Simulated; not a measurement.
# LiIrF6, PBE: a self-consistent calculation at fixed positions

Program: an electronic-structure code (development build), plane waves with its own PAW datasets. The cell matches entry 1531409 of the Crystallography Open Database, at 1.023 times its volume per atom.

## Input

Lengths are in Å, energies in eV and positions fractional. Keys for the starting density, mixing and convergence are left out.

```yaml
crystal:
  lattice:
    - [2.550033, 4.416787, 0.0]
    - [-2.550033, 4.416787, 0.0]
    - [-2.550033, 1.472259, 4.576626]
  atoms:
    - { symbol: Li, position: [0.5, 0.0, 0.5] }
    - { symbol: Ir, position: [0.0, 0.0, 0.0] }
    - { symbol: F, position: [0.238, 0.1248, 0.7609] }
    - { symbol: F, position: [0.6372, 0.4771, 0.7609] }
    - { symbol: F, position: [0.8857, 0.8763, 0.7609] }
    - { symbol: F, position: [0.762, 0.8752, 0.2391] }
    - { symbol: F, position: [0.3628, 0.5229, 0.2391] }
    - { symbol: F, position: [0.1143, 0.1237, 0.2391] }
kpoints:
  mp_grid: { grid: [4, 5, 4], shift: [0.5, 0.5, 0.0] }
magnetization:
  spin_polarized: false
scf:
  occupations: { method: fermi_dirac }
  lower_state_search: "off"
hamiltonian:
  pseudopotentials: { kind: paw }
  xc: pbe
basis:
  ecutwfc: 420
```

## Result

- Free energy: -16988.6838 eV per cell, -2123.5855 eV per atom (its zero depends on the PAW datasets)
- Energy extrapolated to zero smearing: -16988.5164 eV per cell
- Valence electrons: 62
- k-points at the start of the run: 40
- Spin: not polarised

Electrons near each atom are the smooth valence density's integral over a sphere (radii in Å: Li 1.40, Ir 1.40, F 0.96). The spheres may overlap, only waves up to 11 Å⁻¹ are summed, and the values aren't ionic charges.

| Atom | Electrons |
|---|---|
| Li 1 | 3.18 |
| Ir 2 | 16.87 |
| F 3 | 6.71 |
| F 4 | 6.71 |
| F 5 | 6.71 |
| F 6 | 6.71 |
| F 7 | 6.71 |
| F 8 | 6.71 |

Long-wave Fourier components of the smooth valence density, as its integral over the cell times exp(-iG·r), in electrons:

| h k l | d, Å | Re | Im |
|---|---|---|---|
| 0 0 1 | 4.577 | 13.2 | 0.00 |
| 0 1 1 | 4.205 | 12.3 | 0.00 |
| 1 0 0 | 4.205 | 12.3 | 0.00 |
| 1 1 0 | 4.205 | 12.3 | 0.00 |
| 0 1 0 | 3.714 | 18.4 | 0.00 |
| 1 1 1 | 3.714 | 18.4 | 0.00 |
| 1 0 -1 | 3.714 | 18.4 | 0.00 |
| 0 1 2 | 2.710 | 6.25 | 0.00 |
| 1 0 1 | 2.710 | 6.25 | 0.00 |
| 1 1 -1 | 2.710 | 6.25 | 0.00 |
| 1 2 1 | 2.550 | -3.87 | 0.00 |
| 1 -1 -1 | 2.550 | -3.87 | 0.00 |
| 2 1 0 | 2.550 | -3.87 | 0.00 |
| 1 1 2 | 2.332 | 4.56 | 0.00 |

This state isn't known to be the ground state.
